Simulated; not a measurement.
# RuSr2H6, PBE: a self-consistent calculation at fixed positions

Program: an electronic-structure code (development build), plane waves with its own PAW datasets. The cell is strained, with displaced atoms. It was generated, and needn't be a real material.

## Input

Lengths are in Å, energies in eV and positions fractional. Keys for the starting density, mixing and convergence are left out.

```yaml
crystal:
  lattice:
    - [-0.001765, 3.775534, 3.744249]
    - [3.799007, 0.004588, 3.737896]
    - [3.795041, 3.765214, 0.008555]
  atoms:
    - { symbol: Ru, position: [0.010283, 0.983984, 0.022212] }
    - { symbol: Sr, position: [0.218227, 0.258344, 0.231433] }
    - { symbol: Sr, position: [0.752538, 0.754246, 0.744053] }
    - { symbol: H, position: [0.755216, 0.219784, 0.255402] }
    - { symbol: H, position: [0.216468, 0.800401, 0.194055] }
    - { symbol: H, position: [0.194841, 0.771269, 0.785076] }
    - { symbol: H, position: [0.821217, 0.211372, 0.782171] }
    - { symbol: H, position: [0.236789, 0.206646, 0.80969] }
    - { symbol: H, position: [0.770566, 0.765337, 0.249614] }
kpoints:
  mp_grid: { grid: [4, 4, 4], shift: [0.0, 0.0, 0.5] }
magnetization:
  spin_polarized: false
scf:
  occupations: { method: fermi_dirac }
  lower_state_search: "off"
hamiltonian:
  pseudopotentials: { kind: paw }
  xc: pbe
basis:
  ecutwfc: 420
```

## Result

- Free energy: -13066.5028 eV per cell, -1451.8336 eV per atom (its zero depends on the PAW datasets)
- Energy extrapolated to zero smearing: -13066.5028 eV per cell
- Valence electrons: 42
- k-points at the start of the run: 32
- Spin: not polarised

Electrons near each atom are the smooth valence density's integral over a sphere (radii in Å: Ru 1.40, Sr 1.40, H 0.66). The spheres may overlap, only waves up to 11 Å⁻¹ are summed, and the values aren't ionic charges.

| Atom | Electrons |
|---|---|
| Ru 1 | 15.97 |
| Sr 2 | 8.08 |
| Sr 3 | 8.06 |
| H 4 | 0.68 |
| H 5 | 0.87 |
| H 6 | 0.69 |
| H 7 | 0.73 |
| H 8 | 0.71 |
| H 9 | 0.69 |

Long-wave Fourier components of the smooth valence density, as its integral over the cell times exp(-iG·r), in electrons:

| h k l | d, Å | Re | Im |
|---|---|---|---|
| 1 0 0 | 4.357 | 15.0 | -0.71 |
| 1 1 1 | 4.355 | 11.6 | -1.60 |
| 0 1 0 | 4.347 | 13.4 | 1.29 |
| 0 0 1 | 4.341 | 13.9 | -1.78 |
| 0 1 1 | 3.798 | 1.57 | -0.84 |
| 1 0 1 | 3.768 | 1.76 | -4.59 |
| 1 1 0 | 3.737 | 1.60 | -0.24 |
| 1 -1 0 | 2.677 | 15.3 | -0.60 |
| 1 1 2 | 2.673 | 14.8 | -0.75 |
| 1 2 1 | 2.664 | 15.2 | 0.46 |
| 1 0 -1 | 2.663 | 15.3 | -0.03 |
| 2 1 1 | 2.659 | 14.8 | 0.87 |
| 0 1 -1 | 2.648 | 15.0 | 1.10 |
| 1 -1 -1 | 2.287 | 6.46 | -0.38 |

This state isn't known to be the ground state.
